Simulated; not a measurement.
# NCu3, ωPBEh: a self-consistent calculation at fixed positions

Program: an electronic-structure code (development build), plane waves with its own PAW datasets. The cell matches entry 1536894 of the Crystallography Open Database, at 0.981 times its volume per atom.

## Input

Lengths are in Å, energies in eV and positions fractional. Keys for the starting density, mixing and convergence are left out.

```yaml
crystal:
  lattice:
    - [3.79004157, 0.0, 0.0]
    - [0.0, 3.79004157, 0.0]
    - [0.0, 0.0, 3.79004157]
  atoms:
    - { symbol: "N", position: [0.0, 0.0, 0.0] }
    - { symbol: Cu, position: [0.5, 0.0, 0.0], spin: 1.0 }
    - { symbol: Cu, position: [0.0, 0.5, 0.0], spin: 1.0 }
    - { symbol: Cu, position: [0.0, 0.0, 0.5], spin: 1.0 }
kpoints:
  mp_grid: { grid: [3, 3, 3], shift: [0, 0, 0] }
magnetization:
  spin_polarized: true
scf:
  occupations: { method: fermi_dirac }
hamiltonian:
  pseudopotentials: { kind: paw }
  xc: wpbeh
basis:
  ecutwfc: 420
```

## Result

The hybrid ran on the mesh above. Its free energy and density were then corrected to a 5×5×5 mesh, by adding the change that a PBE run showed between the two meshes.

- Free energy: -20256.7752 eV per cell, -5064.1938 eV per atom (its zero depends on the PAW datasets)
- Valence electrons: 62
- k-points at the start of the run: 4
- Spin: collinear, with every site's spin moment under 0.01 μB

Electrons near each atom are the smooth valence density's integral over a sphere (radii in Å: N 1.02, Cu 1.40). The spheres may overlap, only waves up to 11 Å⁻¹ are summed, and the values aren't ionic charges.

| Atom | Electrons |
|---|---|
| N 1 | 5.15 |
| Cu 2 | 19.18 |
| Cu 3 | 19.18 |
| Cu 4 | 19.18 |

Long-wave Fourier components of the smooth valence density, as its integral over the cell times exp(-iG·r), in electrons:

| h k l | d, Å | Re | Im |
|---|---|---|---|
| 0 0 1 | 3.790 | 19.8 | 0.00 |
| 0 1 0 | 3.790 | 19.8 | 0.00 |
| 1 0 0 | 3.790 | 19.8 | 0.00 |
| 0 1 1 | 2.680 | -10.8 | 0.00 |
| 0 1 -1 | 2.680 | -10.8 | 0.00 |
| 1 0 1 | 2.680 | -10.8 | 0.00 |
| 1 0 -1 | 2.680 | -10.8 | 0.00 |
| 1 1 0 | 2.680 | -10.8 | 0.00 |
| 1 -1 0 | 2.680 | -10.8 | 0.00 |
| 1 1 1 | 2.188 | -34.3 | 0.00 |
| 1 1 -1 | 2.188 | -34.3 | 0.00 |
| 1 -1 1 | 2.188 | -34.3 | 0.00 |
| 1 -1 -1 | 2.188 | -34.3 | 0.00 |
| 0 0 2 | 1.895 | 34.7 | 0.00 |

This state isn't known to be the ground state.
